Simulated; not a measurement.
# Pb2Ti2O6, r2SCAN +U: a self-consistent calculation at fixed positions

Program: an electronic-structure code (development build), plane waves with its own PAW datasets. The cell matches entry 2107530 of the Crystallography Open Database, at 1.027 times its volume per atom.

## Input

Lengths are in Å, energies in eV and positions fractional. Keys for the starting density, mixing and convergence are left out.

```yaml
crystal:
  lattice:
    - [3.99972633, 3.99972633, 0.0]
    - [3.99972633, -3.99972633, 0.0]
    - [0.0, 0.0, 3.99972633]
  atoms:
    - { symbol: Pb, position: [0.0, 0.0, 0.0] }
    - { symbol: Pb, position: [0.5, 0.5, 0.0] }
    - { symbol: Ti, position: [0.0, 0.5, 0.5] }
    - { symbol: Ti, position: [0.5, 0.0, 0.5] }
    - { symbol: O, position: [0.25, 0.75, 0.5] }
    - { symbol: O, position: [0.75, 0.25, 0.5] }
    - { symbol: O, position: [0.25, 0.25, 0.5] }
    - { symbol: O, position: [0.75, 0.75, 0.5] }
    - { symbol: O, position: [0.0, 0.5, 0.0] }
    - { symbol: O, position: [0.5, 0.0, 0.0] }
kpoints:
  mp_grid: { grid: [3, 3, 5], shift: [0.0, 0.0, 0.0] }
magnetization:
  spin_polarized: true
scf:
  occupations: { method: cold, width: 0.0259 }
hamiltonian:
  pseudopotentials: { kind: paw }
  xc: r2scan
  hubbard:
    projectors: all-electron-ortho-atomic
    sites: [{ species: Ti, l: d, u_eff: 2.83 }]
basis:
  ecutwfc: 500
```

## Result

- Free energy: -32266.6922 eV per cell, -3226.6692 eV per atom (its zero depends on the PAW datasets)
- Energy extrapolated to zero smearing: -32266.6922 eV per cell
- Valence electrons: 88
- k-points at the start of the run: 9
- Spin: collinear, with every site's spin moment under 0.01 μB

Electrons near each atom are the smooth valence density's integral over a sphere (radii in Å: Pb 1.40, Ti 1.40, O 0.95). The spheres may overlap, only waves up to 11 Å⁻¹ are summed, and the values aren't ionic charges.

| Atom | Electrons |
|---|---|
| Pb 1 | 11.75 |
| Pb 2 | 11.75 |
| Ti 3 | 11.51 |
| Ti 4 | 11.51 |
| O 5 | 5.72 |
| O 6 | 5.72 |
| O 7 | 5.72 |
| O 8 | 5.72 |
| O 9 | 5.72 |
| O 10 | 5.72 |

Long-wave Fourier components of the smooth valence density, as its integral over the cell times exp(-iG·r), in electrons:

| h k l | d, Å | Re | Im |
|---|---|---|---|
| 0 0 1 | 4.000 | -8.60 | 0.00 |
| 1 1 0 | 4.000 | -8.60 | 0.00 |
| 1 -1 0 | 4.000 | -8.60 | 0.00 |
| 0 2 0 | 2.828 | 18.7 | 0.00 |
| 1 1 1 | 2.828 | 18.7 | 0.00 |
| 1 1 -1 | 2.828 | 18.7 | 0.00 |
| 1 -1 1 | 2.828 | 18.7 | 0.00 |
| 1 -1 -1 | 2.828 | 18.7 | 0.00 |
| 2 0 0 | 2.828 | 18.7 | 0.00 |
| 0 2 1 | 2.309 | 21.6 | 0.00 |
| 0 2 -1 | 2.309 | 21.6 | 0.00 |
| 2 0 1 | 2.309 | 21.6 | 0.00 |
| 2 0 -1 | 2.309 | 21.6 | 0.00 |
| 0 0 2 | 2.000 | 36.4 | 0.00 |

This state isn't known to be the ground state.
